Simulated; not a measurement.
# La2O6Cd2, PBE: a self-consistent calculation at fixed positions

Program: an electronic-structure code (development build), plane waves with its own PAW datasets. The cell is disordered. It was generated, and needn't be a real material.

## Input

Lengths are in Å, energies in eV and positions fractional. Keys for the starting density, mixing and convergence are left out.

```yaml
crystal:
  lattice:
    - [5.054602, 0.402722, 0.694189]
    - [-1.412635, 5.408702, -0.64152]
    - [-0.940148, -0.811769, 5.159108]
  atoms:
    - { symbol: La, position: [0.41003, 0.993729, 0.515528] }
    - { symbol: La, position: [0.277089, 0.483512, 0.970175] }
    - { symbol: O, position: [0.878513, 0.821616, 0.353974] }
    - { symbol: O, position: [0.747243, 0.210983, 0.108392] }
    - { symbol: O, position: [0.088623, 0.249013, 0.352225] }
    - { symbol: O, position: [0.963067, 0.135179, 0.605822] }
    - { symbol: O, position: [0.554406, 0.921837, 0.025437] }
    - { symbol: O, position: [0.765839, 0.323567, 0.835934] }
    - { symbol: Cd, position: [0.738656, 0.632055, 0.655761] }
    - { symbol: Cd, position: [0.090387, 0.96068, 0.001963] }
kpoints:
  mp_grid: { grid: [4, 4, 4], shift: [0.0, 0.0, 0.0] }
magnetization:
  spin_polarized: false
scf:
  occupations: { method: fermi_dirac }
  lower_state_search: "off"
hamiltonian:
  pseudopotentials: { kind: paw }
  xc: pbe
basis:
  ecutwfc: 420
```

## Result

- Free energy: -32401.6959 eV per cell, -3240.1696 eV per atom (its zero depends on the PAW datasets)
- Energy extrapolated to zero smearing: -32401.6033 eV per cell
- Valence electrons: 98
- k-points at the start of the run: 36
- Spin: not polarised

Electrons near each atom are the smooth valence density's integral over a sphere (radii in Å: La 1.40, O 0.95, Cd 1.40). The spheres may overlap, only waves up to 11 Å⁻¹ are summed, and the values aren't ionic charges.

| Atom | Electrons |
|---|---|
| La 1 | 8.21 |
| La 2 | 8.24 |
| O 3 | 5.50 |
| O 4 | 5.41 |
| O 5 | 5.50 |
| O 6 | 5.46 |
| O 7 | 5.52 |
| O 8 | 5.54 |
| Cd 9 | 18.94 |
| Cd 10 | 19.03 |

Long-wave Fourier components of the smooth valence density, as its integral over the cell times exp(-iG·r), in electrons:

| h k l | d, Å | Re | Im |
|---|---|---|---|
| 0 1 0 | 5.381 | 14.9 | 4.50 |
| 0 0 1 | 5.159 | 8.94 | 11.2 |
| 1 0 0 | 5.002 | 14.9 | 11.4 |
| 0 1 -1 | 4.238 | 16.1 | 8.91 |
| 1 -1 0 | 4.106 | 16.7 | -8.65 |
| 1 0 -1 | 3.784 | 16.7 | -8.87 |
| 1 0 1 | 3.425 | -7.90 | -15.4 |
| 1 -1 1 | 3.369 | 2.76 | 4.64 |
| 0 1 1 | 3.361 | 4.39 | -15.0 |
| 1 1 0 | 3.339 | 3.70 | -17.2 |
| 1 1 -1 | 3.114 | 10.0 | 9.96 |
| 1 -1 -1 | 3.077 | -14.2 | -4.67 |
| 0 2 0 | 2.691 | 5.38 | -1.41 |
| 0 2 -1 | 2.646 | 2.07 | 13.2 |

This state isn't known to be the ground state.
